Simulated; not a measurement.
# Ti2N2Br2, PBE +U with spin-orbit coupling: a self-consistent calculation at fixed positions

Program: an electronic-structure code (development build), plane waves with its own PAW datasets. The cell matches entry 1537489 of the Crystallography Open Database, at 1.018 times its volume per atom.

## Input

Lengths are in Å, energies in eV and positions fractional. Keys for the starting density, mixing and convergence are left out.

```yaml
crystal:
  lattice:
    - [3.950827, 0.0, 0.0]
    - [0.0, 3.36932, 0.0]
    - [0.0, 0.0, 8.382555]
  atoms:
    - { symbol: Ti, position: [0.0, 0.5, 0.08], spin: 1, spin_axis: [0.0, 0.0, 1.0] }
    - { symbol: Ti, position: [0.5, 0.0, 0.92], spin: 1, spin_axis: [0.0, 0.0, 1.0] }
    - { symbol: "N", position: [0.0, 0.0, 0.95] }
    - { symbol: "N", position: [0.5, 0.5, 0.05] }
    - { symbol: Br, position: [0.0, 0.0, 0.33] }
    - { symbol: Br, position: [0.5, 0.5, 0.67] }
kpoints:
  mp_grid: { grid: [5, 5, 2], shift: [0.0, 0.0, 0.5] }
magnetization:
  noncollinear: true
  spin_orbit: true
scf:
  occupations: { method: fermi_dirac }
hamiltonian:
  pseudopotentials: { kind: paw_fr }
  xc: pbe
  hubbard:
    projectors: all-electron-ortho-atomic
    sites: [{ species: Ti, l: d, u_eff: 6.13 }]
basis:
  ecutwfc: 420
```

## Result

- Free energy: -11331.8784 eV per cell, -1888.6464 eV per atom (its zero depends on the PAW datasets)
- Energy extrapolated to zero smearing: -11331.8783 eV per cell
- Valence electrons: 48
- k-points at the start of the run: 9
- Spin: spinor wavefunctions, with every site's spin moment under 0.01 μB

Electrons near each atom are the smooth valence density's integral over a sphere (radii in Å: Ti 1.40, N 1.02, Br 1.40). The spheres may overlap, only waves up to 11 Å⁻¹ are summed, and the values aren't ionic charges.

| Atom | Electrons |
|---|---|
| Ti 1 | 11.47 |
| Ti 2 | 11.47 |
| N 3 | 5.10 |
| N 4 | 5.10 |
| Br 5 | 6.10 |
| Br 6 | 6.10 |

Eigenvalues of the Hubbard occupation matrices (spin and orbital together):

- Ti 1 3d: 0.14 0.14 0.15 0.15 0.16 0.16 0.32 0.32 0.38 0.38
- Ti 2 3d: 0.14 0.14 0.15 0.15 0.16 0.16 0.32 0.32 0.38 0.38

Long-wave Fourier components of the smooth valence density, as its integral over the cell times exp(-iG·r), in electrons:

| h k l | d, Å | Re | Im |
|---|---|---|---|
| 0 0 1 | 8.383 | 22.2 | 0.00 |
| 0 0 2 | 4.191 | 11.4 | 0.00 |
| 1 0 1 | 3.574 | 0.00 | -11.8 |
| 1 0 -1 | 3.574 | 0.00 | 11.8 |
| 0 1 1 | 3.126 | 0.00 | 3.80 |
| 0 1 -1 | 3.126 | 0.00 | -3.80 |
| 1 0 2 | 2.875 | 0.00 | -3.33 |
| 1 0 -2 | 2.875 | 0.00 | 3.33 |
| 0 0 3 | 2.794 | 9.90 | 0.00 |
| 0 1 2 | 2.626 | 0.00 | 18.0 |
| 0 1 -2 | 2.626 | 0.00 | -18.0 |
| 1 1 0 | 2.564 | -2.29 | 0.00 |
| 1 -1 0 | 2.564 | -2.29 | 0.00 |
| 1 1 1 | 2.452 | -6.59 | 0.00 |

This state isn't known to be the ground state.
